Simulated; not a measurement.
# F6BaPb, PBE: a self-consistent calculation at fixed positions

Program: an electronic-structure code (development build), plane waves with its own PAW datasets. The cell matches entry 1537422 of the Crystallography Open Database, at 1.023 times its volume per atom.

## Input

Lengths are in Å, energies in eV and positions fractional. Keys for the starting density, mixing and convergence are left out.

```yaml
crystal:
  lattice:
    - [5.018053, 0.0, 0.0]
    - [-0.596765, 4.982443, 0.0]
    - [-0.596765, -0.67251, 4.936848]
  atoms:
    - { symbol: F, position: [0.272, 0.272, 0.861] }
    - { symbol: F, position: [0.861, 0.272, 0.272] }
    - { symbol: F, position: [0.272, 0.861, 0.272] }
    - { symbol: F, position: [0.728, 0.728, 0.139] }
    - { symbol: F, position: [0.728, 0.139, 0.728] }
    - { symbol: F, position: [0.139, 0.728, 0.728] }
    - { symbol: Ba, position: [0.5, 0.5, 0.5] }
    - { symbol: Pb, position: [0.0, 0.0, 0.0] }
kpoints:
  mp_grid: { grid: [4, 4, 4], shift: [0.0, 0.0, 0.0] }
magnetization:
  spin_polarized: false
scf:
  occupations: { method: gaussian, width: 0.0159 }
  lower_state_search: "off"
hamiltonian:
  pseudopotentials: { kind: paw }
  xc: pbe
basis:
  ecutwfc: 420
```

## Result

- Free energy: -22709.8702 eV per cell, -2838.7338 eV per atom (its zero depends on the PAW datasets)
- Energy extrapolated to zero smearing: -22709.8702 eV per cell
- Valence electrons: 66
- k-points at the start of the run: 13
- Spin: not polarised

Electrons near each atom are the smooth valence density's integral over a sphere (radii in Å: F 0.96, Ba 1.40, Pb 1.40). The spheres may overlap, only waves up to 11 Å⁻¹ are summed, and the values aren't ionic charges.

| Atom | Electrons |
|---|---|
| F 1 | 6.71 |
| F 2 | 6.71 |
| F 3 | 6.71 |
| F 4 | 6.71 |
| F 5 | 6.71 |
| F 6 | 6.71 |
| Ba 7 | 7.36 |
| Pb 8 | 12.36 |

Long-wave Fourier components of the smooth valence density, as the integral over the cell of the density times exp(-iG·r), in electrons:

| h k l | d, Å | Re | Im |
|---|---|---|---|
| 0 0 1 | 4.937 | 8.88 | 0.00 |
| 1 0 0 | 4.937 | 8.88 | 0.00 |
| 0 1 0 | 4.937 | 8.88 | 0.00 |
| 1 0 -1 | 3.753 | 5.15 | 0.00 |
| 0 1 -1 | 3.753 | 5.15 | 0.00 |
| 1 -1 0 | 3.753 | 5.15 | 0.00 |
| 1 0 1 | 3.277 | 16.4 | 0.00 |
| 0 1 1 | 3.277 | 16.4 | 0.00 |
| 1 1 0 | 3.277 | 16.4 | 0.00 |
| 1 1 -1 | 2.988 | 13.5 | 0.00 |
| 1 -1 1 | 2.988 | 13.5 | 0.00 |
| 1 -1 -1 | 2.988 | 13.5 | 0.00 |
| 1 1 1 | 2.529 | -20.7 | 0.00 |
| 0 0 2 | 2.468 | -12.1 | 0.00 |

This state isn't known to be the ground state.
